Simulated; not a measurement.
# Li8Zn8P8, r2SCAN: a self-consistent calculation at fixed positions

Program: an electronic-structure code (development build), plane waves with its own PAW datasets. The cell is strained, with displaced atoms. It was generated, and needn't be a real material.

## Input

Lengths are in Å, energies in eV and positions fractional. Keys for the starting density, mixing and convergence are left out.

```yaml
crystal:
  lattice:
    - [-0.010482, 5.938809, 5.953712]
    - [5.943161, -0.029969, 5.973199]
    - [5.931979, 5.947113, -0.018786]
  atoms:
    - { symbol: Li, position: [0.367013, 0.374874, 0.376121] }
    - { symbol: Li, position: [0.387637, 0.358636, 0.880828] }
    - { symbol: Li, position: [0.381097, 0.883196, 0.375083] }
    - { symbol: Li, position: [0.353378, 0.888331, 0.880926] }
    - { symbol: Li, position: [0.88082, 0.37818, 0.372088] }
    - { symbol: Li, position: [0.877088, 0.362965, 0.876328] }
    - { symbol: Li, position: [0.869032, 0.866705, 0.383317] }
    - { symbol: Li, position: [0.862492, 0.875118, 0.876288] }
    - { symbol: Zn, position: [0.103266, 0.12496, 0.141013] }
    - { symbol: Zn, position: [0.120381, 0.115033, 0.618988] }
    - { symbol: Zn, position: [0.110068, 0.64199, 0.10858] }
    - { symbol: Zn, position: [0.109431, 0.626241, 0.629532] }
    - { symbol: Zn, position: [0.633844, 0.123138, 0.12165] }
    - { symbol: Zn, position: [0.626089, 0.113747, 0.633473] }
    - { symbol: Zn, position: [0.628358, 0.623357, 0.116893] }
    - { symbol: Zn, position: [0.625378, 0.608238, 0.636225] }
    - { symbol: P, position: [0.008521, 0.008187, 0.99866] }
    - { symbol: P, position: [0.016593, 0.991344, 0.505802] }
    - { symbol: P, position: [0.993947, 0.48134, 0.005398] }
    - { symbol: P, position: [0.998908, 0.486616, 0.513427] }
    - { symbol: P, position: [0.504813, 0.986529, 0.998379] }
    - { symbol: P, position: [0.513325, 0.000603, 0.503574] }
    - { symbol: P, position: [0.505918, 0.480918, 0.004505] }
    - { symbol: P, position: [0.49481, 0.498174, 0.503896] }
kpoints:
  mp_grid: { grid: [3, 3, 3], shift: [0.0, 0.5, 0.5] }
magnetization:
  spin_polarized: false
scf:
  occupations: { method: fermi_dirac }
  lower_state_search: "off"
hamiltonian:
  pseudopotentials: { kind: paw }
  xc: r2scan
basis:
  ecutwfc: 500
```

## Result

- Free energy: -34333.6171 eV per cell, -1430.5674 eV per atom (its zero depends on the PAW datasets)
- Energy extrapolated to zero smearing: -34333.6170 eV per cell
- Valence electrons: 160
- k-points at the start of the run: 14
- Spin: not polarised

Electrons near each atom are the smooth valence density's integral over a sphere (radii in Å: Li 1.40, Zn 1.40, P 1.39). The spheres may overlap, only waves up to 11 Å⁻¹ are summed, and the values aren't ionic charges.

| Atom | Electrons |
|---|---|
| Li 1 | 2.78 |
| Li 2 | 2.76 |
| Li 3 | 2.77 |
| Li 4 | 2.81 |
| Li 5 | 2.76 |
| Li 6 | 2.91 |
| Li 7 | 2.75 |
| Li 8 | 2.76 |
| Zn 9 | 11.25 |
| Zn 10 | 11.25 |
| Zn 11 | 11.07 |
| Zn 12 | 11.19 |
| Zn 13 | 11.18 |
| Zn 14 | 11.22 |
| Zn 15 | 11.20 |
| Zn 16 | 11.18 |
| P 17 | 4.60 |
| P 18 | 4.60 |
| P 19 | 4.57 |
| P 20 | 4.55 |
| P 21 | 4.54 |
| P 22 | 4.52 |
| P 23 | 4.54 |
| P 24 | 4.49 |

Long-wave Fourier components of the smooth valence density, as the integral over the cell of the density times exp(-iG·r), in electrons:

| h k l | d, Å | Re | Im |
|---|---|---|---|
| 0 1 0 | 6.903 | 1.60 | -0.44 |
| 0 0 1 | 6.886 | 1.47 | 1.97 |
| 1 0 0 | 6.873 | 3.20 | 3.64 |
| 1 1 1 | 6.857 | -0.27 | -0.17 |
| 1 1 0 | 5.973 | 1.72 | -0.84 |
| 1 0 1 | 5.958 | -0.56 | 0.88 |
| 0 1 1 | 5.943 | -2.02 | -0.52 |
| 0 1 -1 | 4.232 | 0.16 | 2.43 |
| 1 -1 0 | 4.215 | 0.10 | -2.18 |
| 1 2 1 | 4.213 | -0.12 | -0.85 |
| 1 0 -1 | 4.213 | -0.14 | 3.61 |
| 2 1 1 | 4.205 | 0.18 | 0.34 |
| 1 1 2 | 4.200 | 0.03 | -0.46 |
| 1 2 0 | 3.607 | -0.80 | -0.06 |

This state isn't known to be the ground state.
